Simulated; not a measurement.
# Fe2B2Gd, LDA +U with spin-orbit coupling: a self-consistent calculation at fixed positions

Program: an electronic-structure code (development build), plane waves with its own PAW datasets. The cell is strained, with displaced atoms. It was generated, and needn't be a real material.

## Input

Lengths are in Å, energies in eV and positions fractional. Keys for the starting density, mixing and convergence are left out.

```yaml
crystal:
  lattice:
    - [0.028262, 3.557905, -0.025287]
    - [3.630816, 0.028262, -0.047929]
    - [1.893572, 1.826867, -4.710128]
  atoms:
    - { symbol: Fe, position: [0.704932, 0.248954, 0.553035], spin: 4, spin_axis: [0.35097, 0.33861, -0.87302] }
    - { symbol: Fe, position: [0.243627, 0.71653, 0.506821], spin: 4, spin_axis: [0.35097, 0.33861, -0.87302] }
    - { symbol: B, position: [0.323829, 0.299701, 0.311941] }
    - { symbol: B, position: [0.613948, 0.651055, 0.747575] }
    - { symbol: Gd, position: [0.923914, 0.966042, 0.033139], spin: 7, spin_axis: [0.35097, 0.33861, -0.87302] }
kpoints:
  mp_grid: { grid: [5, 5, 4], shift: [0.0, 0.0, 0.0] }
magnetization:
  noncollinear: true
  spin_orbit: true
scf:
  occupations: { method: fermi_dirac }
hamiltonian:
  pseudopotentials: { kind: paw_fr }
  xc: lda
  hubbard:
    projectors: all-electron-ortho-atomic
    sites:
      - { species: Fe, l: d, u_eff: 5.53 }
      - { species: Gd, l: f, u_eff: 2.11 }
basis:
  ecutwfc: 420
```

## Result

- Free energy: -18268.6319 eV per cell, -3653.7264 eV per atom (its zero depends on the PAW datasets)
- Energy extrapolated to zero smearing: -18268.5972 eV per cell
- Valence electrons: 56
- k-points at the start of the run: 100
- Spin: spinor wavefunctions
- Total spin moment of the cell: about (1.7, 0.1, 4.8) μB

Electrons near each atom are the smooth valence density's integral over a sphere (radii in Å: Fe 1.40, B 1.15, Gd 1.40). The spheres may overlap, only waves up to 11 Å⁻¹ are summed, and the values aren't ionic charges. The spin moments are the program's own, under a smooth weight round each atom that overlaps its neighbours', so an atom can show some of a neighbour's spin and they needn't add up to the total.

| Atom | Electrons | Spin moment (x, y, z), μB |
|---|---|---|
| Fe 1 | 16.45 | 0.10, -2.13, -0.73 |
| Fe 2 | 16.47 | -0.76, 1.67, -1.28 |
| B 3 | 2.97 | 0.00, -0.01, 0.00 |
| B 4 | 2.96 | -0.01, 0.02, -0.01 |
| Gd 5 | 15.91 | 2.19, 0.49, 6.30 |

Eigenvalues of the Hubbard occupation matrices (spin and orbital together):

- Fe 1 3d: 0.15 0.19 0.27 0.71 0.77 0.90 0.91 0.92 0.93 0.95
- Fe 2 3d: 0.15 0.18 0.28 0.71 0.78 0.90 0.91 0.92 0.93 0.94
- Gd 5 4f: 0.01 0.01 0.01 0.01 0.01 0.01 0.01 1.00 1.00 1.00 1.00 1.00 1.00 1.00

Long-wave Fourier components of the smooth valence density, as its integral over the cell times exp(-iG·r), in electrons:

| h k l | d, Å | Re | Im |
|---|---|---|---|
| 0 0 1 | 4.672 | -14.0 | 2.38 |
| 0 1 1 | 3.414 | 15.0 | -0.34 |
| 0 1 0 | 3.353 | 7.30 | 1.94 |
| 1 0 1 | 3.340 | 8.22 | 3.05 |
| 1 0 0 | 3.309 | 5.13 | 4.35 |
| 1 1 1 | 2.560 | -10.6 | 2.81 |
| 1 -1 0 | 2.521 | -9.47 | 1.31 |
| 0 1 2 | 2.396 | 2.14 | 0.05 |
| 1 0 2 | 2.360 | 12.8 | -0.49 |
| 0 0 2 | 2.336 | 23.0 | -9.41 |
| 0 1 -1 | 2.333 | 8.03 | 3.58 |
| 1 0 -1 | 2.327 | 12.3 | 7.33 |
| 1 1 2 | 2.273 | 25.6 | 0.16 |
| 1 -1 -1 | 2.227 | 23.5 | 7.54 |

This state isn't known to be the ground state.
